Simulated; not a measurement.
# Tl2F2In2Sb2, r2SCAN: a self-consistent calculation at fixed positions

Program: an electronic-structure code (development build), plane waves with its own PAW datasets. The cell is disordered. It was generated, and needn't be a real material.

## Input

Lengths are in Å, energies in eV and positions fractional. Keys for the starting density, mixing and convergence are left out.

```yaml
crystal:
  lattice:
    - [5.803877, 1.298759, 0.041854]
    - [-0.735622, 5.310339, 0.477499]
    - [-0.466139, 0.717523, 7.136822]
  atoms:
    - { symbol: Tl, position: [0.858091, 0.834964, 0.963352] }
    - { symbol: Tl, position: [0.627463, 0.570839, 0.363327] }
    - { symbol: F, position: [0.312675, 0.82008, 0.93782] }
    - { symbol: F, position: [0.150252, 0.18903, 0.875005] }
    - { symbol: In, position: [0.153612, 0.341651, 0.239055] }
    - { symbol: In, position: [0.478076, 0.022312, 0.603319] }
    - { symbol: Sb, position: [0.096596, 0.614537, 0.610285] }
    - { symbol: Sb, position: [0.541214, 0.376535, 0.922012] }
kpoints:
  mp_grid: { grid: [3, 4, 3], shift: [0.5, 0.5, 0.5] }
magnetization:
  spin_polarized: false
scf:
  occupations: { method: fermi_dirac }
  lower_state_search: "off"
hamiltonian:
  pseudopotentials: { kind: paw }
  xc: r2scan
basis:
  ecutwfc: 500
```

## Result

- Free energy: -48755.7942 eV per cell, -6094.4743 eV per atom (its zero depends on the PAW datasets)
- Energy extrapolated to zero smearing: -48755.7316 eV per cell
- Valence electrons: 96
- k-points at the start of the run: 18
- Spin: not polarised

Electrons near each atom are the smooth valence density's integral over a sphere (radii in Å: Tl 1.40, F 0.96, In 1.40, Sb 1.40). The spheres may overlap, only waves up to 11 Å⁻¹ are summed, and the values aren't ionic charges.

| Atom | Electrons |
|---|---|
| Tl 1 | 11.18 |
| Tl 2 | 11.21 |
| F 3 | 6.64 |
| F 4 | 6.64 |
| In 5 | 11.25 |
| In 6 | 11.25 |
| Sb 7 | 12.86 |
| Sb 8 | 12.81 |

Long-wave Fourier components of the smooth valence density, as its integral over the cell times exp(-iG·r), in electrons:

| h k l | d, Å | Re | Im |
|---|---|---|---|
| 0 0 1 | 7.040 | 7.81 | 11.7 |
| 1 0 0 | 5.919 | -5.83 | -9.97 |
| 0 1 0 | 5.256 | -12.0 | 2.35 |
| 0 1 1 | 4.682 | 0.60 | 6.43 |
| 1 0 -1 | 4.651 | -3.20 | 4.51 |
| 1 0 1 | 4.419 | 6.45 | -0.76 |
| 1 1 0 | 4.122 | -11.3 | 5.75 |
| 0 1 -1 | 3.860 | 10.2 | -16.7 |
| 1 -1 0 | 3.764 | 5.86 | -7.31 |
| 1 1 1 | 3.759 | 1.56 | 4.58 |
| 1 -1 -1 | 3.591 | 9.11 | 11.5 |
| 0 0 2 | 3.520 | 11.5 | 10.6 |
| 1 1 -1 | 3.384 | 22.9 | -1.34 |
| 0 1 2 | 3.238 | 12.7 | 6.07 |

This state isn't known to be the ground state.
